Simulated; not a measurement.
# Co2Ga2, PBE with spin-orbit coupling: a self-consistent calculation at fixed positions

Program: an electronic-structure code (development build), plane waves with its own PAW datasets. The cell is strained, with displaced atoms. It was generated, and needn't be a real material.

## Input

Lengths are in Å, energies in eV and positions fractional. Keys for the starting density, mixing and convergence are left out.

```yaml
crystal:
  lattice:
    - [5.638433, -0.002055, -0.041616]
    - [-0.001028, 2.828569, 0.005678]
    - [-0.020808, 0.005678, 2.81681]
  atoms:
    - { symbol: Co, position: [0.99294, 0.982935, 0.971357], spin: 3, spin_axis: [-0.00739, 0.00202, 0.99997] }
    - { symbol: Co, position: [0.50478, 0.971596, 0.028863], spin: 3, spin_axis: [-0.00739, 0.00202, 0.99997] }
    - { symbol: Ga, position: [0.236864, 0.517506, 0.529647] }
    - { symbol: Ga, position: [0.753211, 0.493484, 0.501995] }
kpoints:
  mp_grid: { grid: [3, 6, 6], shift: [0.0, 0.5, 0.0] }
magnetization:
  noncollinear: true
  spin_orbit: true
scf:
  occupations: { method: cold, width: 0.0279 }
hamiltonian:
  pseudopotentials: { kind: paw_fr }
  xc: pbe
basis:
  ecutwfc: 420
```

## Result

- Free energy: -17819.7016 eV per cell, -4454.9254 eV per atom (its zero depends on the PAW datasets)
- Energy extrapolated to zero smearing: -17819.7017 eV per cell
- Valence electrons: 60
- k-points at the start of the run: 108
- Spin: spinor wavefunctions
- Total spin moment of the cell: about (0.0, 0.0, 0.4) μB

Electrons near each atom are the smooth valence density's integral over a sphere (radii in Å: Co 1.39, Ga 1.40). The spheres may overlap, only waves up to 11 Å⁻¹ are summed, and the values aren't ionic charges. The spin moments are the program's own, under a smooth weight round each atom that overlaps its neighbours', so an atom can show some of a neighbour's spin and they needn't add up to the total.

| Atom | Electrons | Spin moment (x, y, z), μB |
|---|---|---|
| Co 1 | 17.22 | -0.03, 0.00, 0.34 |
| Co 2 | 17.06 | -0.01, 0.00, 0.10 |
| Ga 3 | 12.62 | 0.00, 0.00, 0.00 |
| Ga 4 | 12.70 | 0.00, 0.00, 0.00 |

Long-wave Fourier components of the smooth valence density, as its integral over the cell times exp(-iG·r), in electrons:

| h k l | d, Å | Re | Im |
|---|---|---|---|
| 1 0 0 | 5.638 | 1.17 | 1.20 |
| 0 1 0 | 2.829 | 6.73 | 4.13 |
| 2 0 0 | 2.819 | 6.99 | -0.75 |
| 0 0 1 | 2.817 | 6.68 | 1.74 |
| 1 0 -1 | 2.535 | -2.22 | -3.61 |
| 1 -1 0 | 2.529 | -1.84 | 1.52 |
| 1 1 0 | 2.527 | 0.41 | 0.03 |
| 1 0 1 | 2.505 | 0.56 | 4.92 |
| 2 0 -1 | 2.007 | 32.5 | 2.48 |
| 0 1 1 | 2.000 | 32.2 | 0.86 |
| 2 -1 0 | 1.997 | 32.3 | -1.12 |
| 2 1 0 | 1.996 | 32.6 | 3.37 |
| 0 1 -1 | 1.992 | 32.1 | 3.55 |
| 2 0 1 | 1.978 | 32.0 | -0.26 |

This state isn't known to be the ground state.
